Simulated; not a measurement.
# Cu4Si4Gd2, PBE: a self-consistent calculation at fixed positions

Program: an electronic-structure code (development build), plane waves with its own PAW datasets. The cell is a known structure type with other elements put in, at an estimated volume. It was generated, and needn't be a real material.

## Input

Lengths are in Å, energies in eV and positions fractional. Keys for the starting density, mixing and convergence are left out.

```yaml
crystal:
  lattice:
    - [4.13257145, 0.0, 0.0]
    - [0.0, 4.13257145, 0.0]
    - [0.0, 0.0, 9.69469967]
  atoms:
    - { symbol: Cu, position: [0.0, 0.0, 0.0], spin: 1.0 }
    - { symbol: Cu, position: [0.5, 0.5, 0.0], spin: -1.0 }
    - { symbol: Si, position: [0.0, 0.0, 0.5] }
    - { symbol: Si, position: [0.5, 0.5, 0.5] }
    - { symbol: Cu, position: [0.0, 0.5, 0.376], spin: 1.0 }
    - { symbol: Cu, position: [0.5, 0.0, 0.624], spin: -1.0 }
    - { symbol: Si, position: [0.0, 0.5, 0.131] }
    - { symbol: Si, position: [0.5, 0.0, 0.869] }
    - { symbol: Gd, position: [0.0, 0.5, 0.744], spin: 7.0 }
    - { symbol: Gd, position: [0.5, 0.0, 0.256], spin: -7.0 }
kpoints:
  mp_grid: { grid: [4, 4, 2], shift: [0.5, 0.5, 0.0] }
magnetization:
  spin_polarized: true
scf:
  occupations: { method: fermi_dirac }
hamiltonian:
  pseudopotentials: { kind: paw }
  xc: pbe
basis:
  ecutwfc: 420
```

## Result

- Free energy: -47713.6347 eV per cell, -4771.3635 eV per atom (its zero depends on the PAW datasets)
- Energy extrapolated to zero smearing: -47713.5737 eV per cell
- Valence electrons: 128
- k-points at the start of the run: 8
- Spin: collinear
- Total spin moment of the cell: about 0.0 μB

Electrons near each atom are the smooth valence density's integral over a sphere (radii in Å: Cu 1.40, Si 1.40, Gd 1.40). The spheres may overlap, only waves up to 11 Å⁻¹ are summed, and the values aren't ionic charges. The spin moments are the program's own, from other spheres that don't overlap.

| Atom | Electrons | Spin moment, μB |
|---|---|---|
| Cu 1 | 18.77 | 0.00 |
| Cu 2 | 18.77 | 0.00 |
| Si 3 | 3.48 | 0.00 |
| Si 4 | 3.48 | 0.00 |
| Cu 5 | 19.03 | 0.01 |
| Cu 6 | 19.03 | -0.01 |
| Si 7 | 3.50 | 0.02 |
| Si 8 | 3.50 | -0.02 |
| Gd 9 | 15.76 | 6.96 |
| Gd 10 | 15.76 | -6.96 |

Long-wave Fourier components of the smooth valence density, as its integral over the cell times exp(-iG·r), in electrons:

| h k l | d, Å | Re | Im |
|---|---|---|---|
| 0 0 1 | 9.695 | 7.13 | 0.00 |
| 0 0 2 | 4.847 | 10.7 | 0.00 |
| 0 1 1 | 3.802 | 0.00 | 0.37 |
| 0 1 -1 | 3.802 | 0.00 | -0.37 |
| 1 0 1 | 3.802 | 0.00 | -0.37 |
| 1 0 -1 | 3.802 | 0.00 | 0.37 |
| 0 0 3 | 3.232 | 48.8 | 0.00 |
| 0 1 2 | 3.145 | 0.00 | -25.6 |
| 0 1 -2 | 3.145 | 0.00 | 25.6 |
| 1 0 2 | 3.145 | 0.00 | 25.6 |
| 1 0 -2 | 3.145 | 0.00 | -25.6 |
| 1 1 0 | 2.922 | -20.1 | 0.00 |
| 1 -1 0 | 2.922 | -20.1 | 0.00 |
| 1 1 1 | 2.798 | 46.0 | 0.00 |

This state isn't known to be the ground state.
